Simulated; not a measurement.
# CsCrP2S7, r2SCAN: a self-consistent calculation at fixed positions

Program: an electronic-structure code (development build), plane waves with its own PAW datasets. The cell is a crystal's, with a point defect. It was generated, and needn't be a real material.

## Input

Lengths are in Å, energies in eV and positions fractional. Keys for the starting density, mixing and convergence are left out.

```yaml
crystal:
  lattice:
    - [4.341159, 4.818201, 0.000736]
    - [4.336857, -4.814331, -0.035336]
    - [0.925933, -0.024884, -6.800527]
  atoms:
    - { symbol: Cs, position: [0.911678, 0.060375, 0.986927] }
    - { symbol: Cr, position: [0.456949, 0.508907, 0.507133] }
    - { symbol: P, position: [0.923841, 0.681175, 0.591165] }
    - { symbol: S, position: [0.29567, 0.009056, 0.448454] }
    - { symbol: P, position: [0.698411, 0.667563, 0.756921] }
    - { symbol: S, position: [0.383614, 0.337863, 0.232634] }
    - { symbol: S, position: [0.834652, 0.534672, 0.337616] }
    - { symbol: S, position: [0.474117, 0.166179, 0.669006] }
    - { symbol: S, position: [0.184815, 0.523034, 0.714883] }
    - { symbol: S, position: [0.424449, 0.824353, 0.296486] }
    - { symbol: S, position: [0.026677, 0.985919, 0.500846] }
kpoints:
  mp_grid: { grid: [3, 3, 3], shift: [0.5, 0.0, 0.0] }
magnetization:
  spin_polarized: false
scf:
  occupations: { method: fermi_dirac }
  lower_state_search: "off"
hamiltonian:
  pseudopotentials: { kind: paw }
  xc: r2scan
total_charge: -1
basis:
  ecutwfc: 500
```

## Result

- Free energy: -16920.1655 eV per cell, -1538.1969 eV per atom (its zero depends on the PAW datasets)
- Energy extrapolated to zero smearing: -16920.0573 eV per cell
- Valence electrons: 76
- k-points at the start of the run: 14
- Spin: not polarised

Electrons near each atom are the smooth valence density's integral over a sphere (radii in Å: Cs 1.40, Cr 1.40, P 1.39, S 1.32). The spheres may overlap, only waves up to 11 Å⁻¹ are summed, and the values aren't ionic charges.

| Atom | Electrons |
|---|---|
| Cs 1 | 6.70 |
| Cr 2 | 13.54 |
| P 3 | 5.83 |
| S 4 | 6.50 |
| P 5 | 5.12 |
| S 6 | 5.23 |
| S 7 | 5.34 |
| S 8 | 5.29 |
| S 9 | 5.43 |
| S 10 | 5.69 |
| S 11 | 6.17 |

Long-wave Fourier components of the smooth valence density, as its integral over the cell times exp(-iG·r), in electrons:

| h k l | d, Å | Re | Im |
|---|---|---|---|
| 0 0 1 | 6.797 | -26.0 | 1.01 |
| 1 0 0 | 6.419 | -9.39 | -6.36 |
| 0 1 0 | 6.407 | -8.04 | 3.05 |
| 0 1 1 | 4.937 | 9.99 | -7.61 |
| 1 0 1 | 4.915 | 9.24 | 12.7 |
| 1 -1 0 | 4.816 | 16.5 | -4.06 |
| 1 0 -1 | 4.452 | 13.7 | 4.97 |
| 0 1 -1 | 4.428 | 11.5 | -3.20 |
| 1 1 0 | 4.297 | 6.83 | 2.89 |
| 1 -1 -1 | 3.943 | -5.74 | 7.58 |
| 1 -1 1 | 3.916 | -8.95 | 9.65 |
| 1 1 1 | 3.884 | -12.5 | -0.80 |
| 1 1 -1 | 3.424 | 2.12 | 2.56 |
| 0 0 2 | 3.398 | 6.03 | -0.45 |

This state isn't known to be the ground state.
